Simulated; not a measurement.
# Hg2Y2, r2SCAN +U: a self-consistent calculation at fixed positions

Program: an electronic-structure code (development build), plane waves with its own PAW datasets. The cell is strained, with displaced atoms. It was generated, and needn't be a real material.

## Input

Lengths are in Å, energies in eV and positions fractional. Keys for the starting density, mixing and convergence are left out.

```yaml
crystal:
  lattice:
    - [3.621343, 0.052037, -3.546582]
    - [0.022089, 3.642662, -0.029948]
    - [3.680297, -0.007858, 3.605537]
  atoms:
    - { symbol: Hg, position: [0.013717, 0.025946, 0.985055] }
    - { symbol: Hg, position: [0.495397, 0.023283, 0.519432] }
    - { symbol: "Y", position: [0.961222, 0.452221, 0.45927] }
    - { symbol: "Y", position: [0.503951, 0.547837, 0.994624] }
kpoints:
  mp_grid: { grid: [4, 5, 4], shift: [0.5, 0.0, 0.0] }
magnetization:
  spin_polarized: false
scf:
  occupations: { method: fermi_dirac }
  lower_state_search: "off"
hamiltonian:
  pseudopotentials: { kind: paw }
  xc: r2scan
  hubbard:
    projectors: all-electron-ortho-atomic
    sites: [{ species: "Y", l: d, u_eff: 3.56 }]
basis:
  ecutwfc: 500
```

## Result

- Free energy: -35370.6947 eV per cell, -8842.6737 eV per atom (its zero depends on the PAW datasets)
- Energy extrapolated to zero smearing: -35370.6552 eV per cell
- Valence electrons: 62
- k-points at the start of the run: 40
- Spin: not polarised

Electrons near each atom are the smooth valence density's integral over a sphere (radii in Å: Hg 1.40, Y 1.40). The spheres may overlap, only waves up to 11 Å⁻¹ are summed, and the values aren't ionic charges.

| Atom | Electrons |
|---|---|
| Hg 1 | 18.84 |
| Hg 2 | 18.84 |
| Y 3 | 8.80 |
| Y 4 | 8.78 |

Eigenvalues of the Hubbard occupation matrices (for one spin):

- Y 3 4d: 0.16 0.17 0.27 0.28 0.29
- Y 4 4d: 0.14 0.15 0.27 0.28 0.30

Long-wave Fourier components of the smooth valence density, as its integral over the cell times exp(-iG·r), in electrons:

| h k l | d, Å | Re | Im |
|---|---|---|---|
| 0 0 1 | 5.151 | 0.31 | 1.86 |
| 1 0 0 | 5.067 | -0.28 | 0.21 |
| 1 0 1 | 3.650 | 17.0 | -4.35 |
| 0 1 0 | 3.642 | 16.5 | -4.47 |
| 1 0 -1 | 3.575 | 15.8 | 0.03 |
| 1 1 0 | 2.986 | 0.19 | -5.91 |
| 0 1 -1 | 2.978 | -0.12 | -0.91 |
| 0 1 1 | 2.969 | -0.18 | 6.45 |
| 1 -1 0 | 2.929 | -0.04 | 0.49 |
| 1 1 1 | 2.594 | 28.4 | -2.45 |
| 0 0 2 | 2.575 | 29.0 | 1.77 |
| 1 1 -1 | 2.573 | 29.0 | -3.87 |
| 1 -1 1 | 2.562 | 29.4 | 4.50 |
| 2 0 0 | 2.533 | 28.8 | 0.54 |

This state isn't known to be the ground state.
